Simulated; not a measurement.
# BN, PBE: a self-consistent calculation at fixed positions

Program: an electronic-structure code (development build), plane waves with its own PAW datasets. The system is an isolated atom, molecule or cluster in a periodic box.

## Input

Lengths are in Å, energies in eV and positions fractional. Keys for the starting density, mixing and convergence are left out.

```yaml
crystal:
  lattice:
    - [12.189292, 0.0, 0.0]
    - [0.0, 12.099979, 0.0]
    - [0.0, 0.0, 13.163045]
  atoms:
    - { symbol: B, position: [0.552436997, 0.552670971, 0.422525342], spin: 1.0 }
    - { symbol: "N", position: [0.447563003, 0.447329029, 0.577474658], spin: 1.0 }
kpoints:
  mp_grid: { grid: [1, 1, 1], shift: [0.0, 0.0, 0.0] }
magnetization:
  spin_polarized: true
scf:
  occupations: { method: gaussian, width: 0.0295 }
hamiltonian:
  pseudopotentials: { kind: paw }
  xc: pbe
basis:
  ecutwfc: 420
```

## Result

- Free energy: -529.1220 eV per cell, -264.5610 eV per atom (its zero depends on the PAW datasets)
- Energy extrapolated to zero smearing: -529.1220 eV per cell
- Valence electrons: 8
- k-points at the start of the run: 1
- Spin: collinear
- Total spin moment of the cell: about 2.0 μB

Electrons near each atom are the smooth valence density's integral over a sphere (radii in Å: B 1.15, N 1.02). The spheres may overlap, only waves up to 11 Å⁻¹ are summed, and the values aren't ionic charges. The spin moments are the program's own, from other spheres that don't overlap.

| Atom | Electrons | Spin moment, μB |
|---|---|---|
| B 1 | 1.81 | -0.38 |
| N 2 | 4.10 | 2.23 |

Long-wave Fourier components of the smooth valence density, as its integral over the cell times exp(-iG·r), in electrons:

| h k l | d, Å | Re | Im |
|---|---|---|---|
| 0 0 1 | 13.163 | -6.80 | 1.11 |
| 1 0 0 | 12.189 | -7.26 | -0.76 |
| 0 1 0 | 12.100 | -7.25 | -0.76 |
| 1 0 1 | 8.944 | 7.35 | -0.36 |
| 1 0 -1 | 8.944 | 5.02 | 1.74 |
| 0 1 1 | 8.908 | 7.35 | -0.36 |
| 0 1 -1 | 8.908 | 5.01 | 1.74 |
| 1 1 0 | 8.587 | 5.78 | 1.45 |
| 1 -1 0 | 8.587 | 7.40 | 0.00 |
| 1 1 1 | 7.192 | -7.05 | -0.40 |
| 1 1 -1 | 7.192 | -2.84 | -2.22 |
| 1 -1 1 | 7.192 | -6.29 | 1.09 |
| 1 -1 -1 | 7.192 | -6.30 | -1.08 |
| 0 0 2 | 6.582 | 3.86 | -1.96 |

This state isn't known to be the ground state.
